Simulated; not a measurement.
# Pb6Zr2Se8, a composed functional: a self-consistent calculation at fixed positions

Program: an electronic-structure code (development build), plane waves with its own PAW datasets. The cell is a slab in vacuum. It was generated, and needn't be a real material.

## Input

Lengths are in Å, energies in eV and positions fractional. Keys for the starting density, mixing and convergence are left out.

```yaml
crystal:
  lattice:
    - [7.245999, 0.0, 0.0]
    - [0.385015, 8.758541, 0.0]
    - [0.0, 0.0, 18.014271]
  atoms:
    - { symbol: Pb, position: [0.077157, 0.200059, 0.382534] }
    - { symbol: Pb, position: [0.616559, 0.940469, 0.377] }
    - { symbol: Pb, position: [0.893224, 0.424295, 0.16328] }
    - { symbol: Pb, position: [0.895804, 0.88564, 0.181758] }
    - { symbol: Pb, position: [0.333935, 0.199464, 0.164363] }
    - { symbol: Pb, position: [0.456294, 0.707126, 0.165058] }
    - { symbol: Zr, position: [0.091297, 0.686049, 0.385702] }
    - { symbol: Zr, position: [0.580189, 0.436805, 0.362019] }
    - { symbol: Se, position: [0.050084, 0.146691, 0.043073] }
    - { symbol: Se, position: [0.764418, 0.657985, 0.28859] }
    - { symbol: Se, position: [0.299091, 0.450774, 0.28693] }
    - { symbol: Se, position: [0.556995, 0.955507, 0.042458] }
    - { symbol: Se, position: [0.595569, 0.388293, 0.06202] }
    - { symbol: Se, position: [0.248285, 0.88672, 0.280383] }
    - { symbol: Se, position: [0.779492, 0.239703, 0.302789] }
    - { symbol: Se, position: [0.088891, 0.723254, 0.059961] }
kpoints:
  mp_grid: { grid: [3, 2, 1], shift: [0.0, 0.5, 0.0] }
magnetization:
  spin_polarized: false
scf:
  occupations: { method: fermi_dirac }
  lower_state_search: "off"
hamiltonian:
  pseudopotentials: { kind: paw }
  xc:
    exchange: { pbe: { weight: 1.0, kappa: 0.517, mu: 0.2533 } }
    correlation: pbe
basis:
  ecutwfc: 420
```

## Result

- Free energy: -123872.8721 eV per cell, -7742.0545 eV per atom (its zero depends on the PAW datasets)
- Energy extrapolated to zero smearing: -123872.5334 eV per cell
- Valence electrons: 236
- k-points at the start of the run: 3
- Spin: not polarised

Electrons near each atom are the smooth valence density's integral over a sphere (radii in Å: Pb 1.40, Zr 1.40, Se 1.40). The spheres may overlap, only waves up to 11 Å⁻¹ are summed, and the values aren't ionic charges.

| Atom | Electrons |
|---|---|
| Pb 1 | 11.92 |
| Pb 2 | 11.84 |
| Pb 3 | 11.85 |
| Pb 4 | 11.84 |
| Pb 5 | 11.81 |
| Pb 6 | 11.82 |
| Zr 7 | 9.70 |
| Zr 8 | 10.08 |
| Se 9 | 14.61 |
| Se 10 | 14.99 |
| Se 11 | 15.05 |
| Se 12 | 14.60 |
| Se 13 | 14.70 |
| Se 14 | 14.88 |
| Se 15 | 15.13 |
| Se 16 | 14.67 |

Long-wave Fourier components of the smooth valence density, as its integral over the cell times exp(-iG·r), in electrons:

| h k l | d, Å | Re | Im |
|---|---|---|---|
| 0 0 1 | 18.014 | 35.0 | -164 |
| 0 0 2 | 9.007 | -30.4 | -4.21 |
| 0 1 0 | 8.758 | -0.05 | 1.15 |
| 0 1 1 | 7.877 | 13.2 | 8.37 |
| 0 1 -1 | 7.877 | 5.00 | -8.98 |
| 1 0 0 | 7.239 | 2.98 | 4.54 |
| 1 0 1 | 6.717 | 1.56 | -2.97 |
| 1 0 -1 | 6.717 | -5.38 | -0.84 |
| 0 1 2 | 6.279 | 22.5 | -12.2 |
| 0 1 -2 | 6.279 | 15.0 | -5.28 |
| 0 0 3 | 6.005 | 53.3 | -34.4 |
| 1 1 0 | 5.704 | 11.7 | -8.13 |
| 1 0 2 | 5.643 | -2.43 | 0.52 |
| 1 0 -2 | 5.643 | 6.87 | -2.14 |

This state isn't known to be the ground state.
